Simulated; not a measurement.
# AsNH, PBE: a self-consistent calculation at fixed positions

Program: an electronic-structure code (development build), plane waves with its own PAW datasets. The system is an isolated atom, molecule or cluster in a periodic box.

## Input

Lengths are in Å, energies in eV and positions fractional. Keys for the starting density, mixing and convergence are left out.

```yaml
crystal:
  lattice:
    - [13.646934, 0.0, 0.0]
    - [0.0, 13.646934, 0.0]
    - [0.0, 0.0, 13.646934]
  atoms:
    - { symbol: As, position: [0.5, 0.5, 0.5] }
    - { symbol: "N", position: [0.5, 0.5, 0.62619123] }
    - { symbol: H, position: [0.5, 0.5, 0.396009122] }
  symmetry: { detect: false, time_reversal: true }
kpoints:
  mp_grid: { grid: [1, 1, 1], shift: [0.0, 0.0, 0.0] }
magnetization:
  spin_polarized: false
scf:
  occupations: { method: fermi_dirac }
  lower_state_search: "off"
hamiltonian:
  pseudopotentials: { kind: paw }
  xc: pbe
basis:
  ecutwfc: 420
```

## Result

- Free energy: -5249.8373 eV per cell, -1749.9458 eV per atom (its zero depends on the PAW datasets)
- Energy extrapolated to zero smearing: -5249.7096 eV per cell
- Valence electrons: 21
- k-points at the start of the run: 1
- Spin: not polarised

Electrons near each atom are the smooth valence density's integral over a sphere (radii in Å: As 1.40, N 1.02, H 0.66). The spheres may overlap, only waves up to 11 Å⁻¹ are summed, and the values aren't ionic charges.

| Atom | Electrons |
|---|---|
| As 1 | 14.56 |
| N 2 | 4.54 |
| H 3 | 0.70 |

Long-wave Fourier components of the smooth valence density, as its integral over the cell times exp(-iG·r), in electrons:

| h k l | d, Å | Re | Im |
|---|---|---|---|
| 0 0 1 | 13.647 | -18.8 | 3.15 |
| 0 1 0 | 13.647 | -20.5 | 0.00 |
| 1 0 0 | 13.647 | -20.5 | 0.00 |
| 0 1 1 | 9.650 | 18.3 | -3.07 |
| 0 1 -1 | 9.650 | 18.3 | 3.07 |
| 1 0 1 | 9.650 | 18.3 | -3.07 |
| 1 0 -1 | 9.650 | 18.3 | 3.07 |
| 1 1 0 | 9.650 | 20.0 | 0.00 |
| 1 -1 0 | 9.650 | 20.0 | 0.00 |
| 1 1 1 | 7.879 | -17.9 | 2.99 |
| 1 1 -1 | 7.879 | -17.9 | -2.99 |
| 1 -1 1 | 7.879 | -17.9 | 2.99 |
| 1 -1 -1 | 7.879 | -17.9 | -2.99 |
| 0 0 2 | 6.824 | 13.7 | -4.01 |

This state isn't known to be the ground state.
